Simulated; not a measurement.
# KY2NiF5, r2SCAN: a self-consistent calculation at fixed positions

Program: an electronic-structure code (development build), plane waves with its own PAW datasets. The cell is a known structure type with other elements put in, at an estimated volume. It was generated, and needn't be a real material.

## Input

Lengths are in Å, energies in eV and positions fractional. Keys for the starting density, mixing and convergence are left out.

```yaml
crystal:
  lattice:
    - [0.0, 5.90549374, 0.0]
    - [3.85533113, 0.0, 0.0]
    - [1.92766507, 2.95274637, -5.80349793]
  atoms:
    - { symbol: K, position: [0.5, 0.0, 0.0] }
    - { symbol: "Y", position: [0.2027, 0.2027, 0.5946] }
    - { symbol: "Y", position: [0.7973, 0.7973, 0.4054] }
    - { symbol: Ni, position: [0.0, 0.5, 0.0] }
    - { symbol: F, position: [0.3895, 0.6487, 0.7026] }
    - { symbol: F, position: [0.9079, 0.6487, 0.7026] }
    - { symbol: F, position: [0.6105, 0.3513, 0.2974] }
    - { symbol: F, position: [0.0921, 0.3513, 0.2974] }
    - { symbol: F, position: [0.0, 0.0, 0.0] }
kpoints:
  mp_grid: { grid: [4, 5, 3], shift: [0.0, 0.0, 0.0] }
magnetization:
  spin_polarized: false
scf:
  occupations: { method: fermi_dirac }
  lower_state_search: "off"
hamiltonian:
  pseudopotentials: { kind: paw }
  xc: r2scan
basis:
  ecutwfc: 500
```

## Result

- Free energy: -19163.4196 eV per cell, -2129.2688 eV per atom (its zero depends on the PAW datasets)
- Energy extrapolated to zero smearing: -19163.3340 eV per cell
- Valence electrons: 84
- k-points at the start of the run: 31
- Spin: not polarised

Electrons near each atom are the smooth valence density's integral over a sphere (radii in Å: K 1.40, Y 1.40, Ni 1.38, F 0.96). The spheres may overlap, only waves up to 11 Å⁻¹ are summed, and the values aren't ionic charges.

| Atom | Electrons |
|---|---|
| K 1 | 7.84 |
| Y 2 | 8.87 |
| Y 3 | 8.87 |
| Ni 4 | 17.92 |
| F 5 | 6.75 |
| F 6 | 6.75 |
| F 7 | 6.75 |
| F 8 | 6.75 |
| F 9 | 6.81 |

Long-wave Fourier components of the smooth valence density, as its integral over the cell times exp(-iG·r), in electrons:

| h k l | d, Å | Re | Im |
|---|---|---|---|
| 0 0 1 | 5.803 | 8.50 | 0.00 |
| 1 0 0 | 5.263 | 21.3 | 0.00 |
| 1 0 1 | 5.263 | 21.3 | 0.00 |
| 0 1 0 | 3.659 | -13.6 | 0.00 |
| 0 1 1 | 3.659 | -13.6 | 0.00 |
| 1 0 2 | 3.236 | 4.55 | 0.00 |
| 1 0 -1 | 3.236 | 4.55 | 0.00 |
| 1 1 1 | 3.228 | -4.14 | 0.00 |
| 1 -1 0 | 3.228 | -4.14 | 0.00 |
| 2 0 1 | 2.953 | 12.9 | 0.00 |
| 0 0 2 | 2.902 | 9.71 | 0.00 |
| 1 1 2 | 2.821 | -20.5 | 0.00 |
| 1 -1 1 | 2.821 | -20.5 | 0.00 |
| 1 -1 -1 | 2.821 | -20.5 | 0.00 |

This state isn't known to be the ground state.
